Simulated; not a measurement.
# N2Ti2Fe2, LDA +U with spin-orbit coupling: a self-consistent calculation at fixed positions

Program: an electronic-structure code (development build), plane waves with its own PAW datasets. The cell is a known structure type with other elements put in, at an estimated volume. It was generated, and needn't be a real material.

## Input

Lengths are in Å, energies in eV and positions fractional. Keys for the starting density, mixing and convergence are left out.

```yaml
crystal:
  lattice:
    - [2.94471931, 0.0, 0.0]
    - [0.0, 2.94471931, 0.0]
    - [0.0, 0.0, 7.16641937]
  atoms:
    - { symbol: "N", position: [0.0, 0.5, 0.35] }
    - { symbol: "N", position: [0.5, 0.0, 0.65] }
    - { symbol: Ti, position: [0.0, 0.5, 0.669], spin: 1, spin_axis: [0.0, 0.0, 1.0] }
    - { symbol: Ti, position: [0.5, 0.0, 0.331], spin: 1, spin_axis: [0.0, 0.0, 1.0] }
    - { symbol: Fe, position: [0.0, 0.5, 0.088], spin: 4, spin_axis: [0.0, 0.0, 1.0] }
    - { symbol: Fe, position: [0.5, 0.0, 0.912], spin: 4, spin_axis: [0.0, 0.0, 1.0] }
kpoints:
  mp_grid: { grid: [6, 6, 3], shift: [0.5, 0.5, 0.0] }
magnetization:
  noncollinear: true
  spin_orbit: true
scf:
  occupations: { method: fermi_dirac, width: 0.0595 }
hamiltonian:
  pseudopotentials: { kind: paw_fr }
  xc: lda
  hubbard:
    projectors: all-electron-ortho-atomic
    sites: [{ species: Fe, l: d, u_eff: 1.44 }]
basis:
  ecutwfc: 420
```

## Result

- Free energy: -14493.6288 eV per cell, -2415.6048 eV per atom (its zero depends on the PAW datasets)
- Energy extrapolated to zero smearing: -14493.6121 eV per cell
- Valence electrons: 66
- k-points at the start of the run: 12
- Spin: spinor wavefunctions
- Total spin moment of the cell: about (0.0, 0.0, 4.2) μB

Electrons near each atom are the smooth valence density's integral over a sphere (radii in Å: N 1.02, Ti 1.40, Fe 1.40). The spheres may overlap, only waves up to 11 Å⁻¹ are summed, and the values aren't ionic charges. The spin moments are the program's own, under a smooth weight round each atom that overlaps its neighbours', so an atom can show some of a neighbour's spin and they needn't add up to the total.

| Atom | Electrons | Spin moment (x, y, z), μB |
|---|---|---|
| N 1 | 5.06 | 0.00, 0.00, 0.12 |
| N 2 | 5.06 | 0.00, 0.00, 0.12 |
| Ti 3 | 11.56 | 0.00, 0.00, -0.14 |
| Ti 4 | 11.56 | 0.00, 0.00, -0.14 |
| Fe 5 | 16.25 | 0.00, 0.00, 2.25 |
| Fe 6 | 16.25 | 0.00, 0.00, 2.25 |

Eigenvalues of the Hubbard occupation matrices (spin and orbital together):

- Fe 5 3d: 0.32 0.37 0.44 0.47 0.60 0.88 0.93 0.93 0.93 0.95
- Fe 6 3d: 0.32 0.37 0.44 0.47 0.60 0.88 0.93 0.93 0.93 0.95

Long-wave Fourier components of the smooth valence density, as its integral over the cell times exp(-iG·r), in electrons:

| h k l | d, Å | Re | Im |
|---|---|---|---|
| 0 0 1 | 7.166 | 9.51 | 0.00 |
| 0 0 2 | 3.583 | 0.24 | 0.00 |
| 0 1 1 | 2.724 | 0.00 | 4.59 |
| 0 1 -1 | 2.724 | 0.00 | -4.59 |
| 1 0 1 | 2.724 | 0.00 | -4.59 |
| 1 0 -1 | 2.724 | 0.00 | 4.59 |
| 0 0 3 | 2.389 | 15.3 | 0.00 |
| 0 1 2 | 2.275 | 0.00 | 21.5 |
| 0 1 -2 | 2.275 | 0.00 | -21.5 |
| 1 0 2 | 2.275 | 0.00 | -21.5 |
| 1 0 -2 | 2.275 | 0.00 | 21.5 |
| 1 1 0 | 2.082 | -31.9 | 0.00 |
| 1 -1 0 | 2.082 | -31.9 | 0.00 |
| 1 1 1 | 2.000 | -7.10 | 0.00 |

This state isn't known to be the ground state.
